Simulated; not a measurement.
# Y2Bi2O8, r2SCAN: a self-consistent calculation at fixed positions

Program: an electronic-structure code (development build), plane waves with its own PAW datasets. The cell is a known structure type with other elements put in, at an estimated volume. It was generated, and needn't be a real material.

## Input

Lengths are in Å, energies in eV and positions fractional. Keys for the starting density, mixing and convergence are left out.

```yaml
crystal:
  lattice:
    - [-3.560139, 3.560139, 3.239261]
    - [3.560139, -3.560139, 3.239261]
    - [3.560139, 3.560139, -3.239261]
  atoms:
    - { symbol: "Y", position: [0.0, 0.0, 0.0] }
    - { symbol: "Y", position: [0.75, 0.25, 0.5] }
    - { symbol: Bi, position: [0.5, 0.5, 0.0] }
    - { symbol: Bi, position: [0.25, 0.75, 0.5] }
    - { symbol: O, position: [0.477, 0.301, 0.176] }
    - { symbol: O, position: [0.051, 0.375, 0.324] }
    - { symbol: O, position: [0.125, 0.301, 0.824] }
    - { symbol: O, position: [0.051, 0.727, 0.676] }
    - { symbol: O, position: [0.273, 0.949, 0.324] }
    - { symbol: O, position: [0.699, 0.523, 0.824] }
    - { symbol: O, position: [0.625, 0.949, 0.676] }
    - { symbol: O, position: [0.699, 0.875, 0.176] }
kpoints:
  mp_grid: { grid: [4, 4, 4], shift: [0.0, 0.0, 0.0] }
magnetization:
  spin_polarized: false
scf:
  occupations: { method: fermi_dirac, width: 0.0151 }
  lower_state_search: "off"
hamiltonian:
  pseudopotentials: { kind: paw }
  xc: r2scan
basis:
  ecutwfc: 500
```

## Result

- Free energy: -37088.1847 eV per cell, -3090.6821 eV per atom (its zero depends on the PAW datasets)
- Energy extrapolated to zero smearing: -37088.1847 eV per cell
- Valence electrons: 100
- k-points at the start of the run: 13
- Spin: not polarised

Electrons near each atom are the smooth valence density's integral over a sphere (radii in Å: Y 1.40, Bi 1.40, O 0.95). The spheres may overlap, only waves up to 11 Å⁻¹ are summed, and the values aren't ionic charges.

| Atom | Electrons |
|---|---|
| Y 1 | 8.96 |
| Y 2 | 8.96 |
| Bi 3 | 14.71 |
| Bi 4 | 14.71 |
| O 5 | 5.91 |
| O 6 | 5.91 |
| O 7 | 5.91 |
| O 8 | 5.91 |
| O 9 | 5.91 |
| O 10 | 5.91 |
| O 11 | 5.91 |
| O 12 | 5.91 |

Long-wave Fourier components of the smooth valence density, as its integral over the cell times exp(-iG·r), in electrons:

| h k l | d, Å | Re | Im |
|---|---|---|---|
| 0 1 0 | 4.792 | -2.48 | 2.48 |
| 0 1 -1 | 4.792 | -2.48 | -2.48 |
| 1 0 0 | 4.792 | -2.48 | -2.48 |
| 1 0 -1 | 4.792 | -2.48 | 2.48 |
| 1 -1 -1 | 3.560 | 38.5 | 0.00 |
| 1 -1 1 | 3.560 | 38.5 | 0.00 |
| 0 1 1 | 2.858 | -10.8 | -10.8 |
| 1 -2 0 | 2.858 | -10.8 | 10.8 |
| 1 -2 1 | 2.858 | -10.8 | -10.8 |
| 2 -1 0 | 2.858 | -10.8 | 10.8 |
| 2 -1 -1 | 2.858 | -10.8 | -10.8 |
| 0 1 -2 | 2.858 | -10.8 | 10.8 |
| 1 0 1 | 2.858 | -10.8 | 10.8 |
| 1 0 -2 | 2.858 | -10.8 | -10.8 |

This state isn't known to be the ground state.
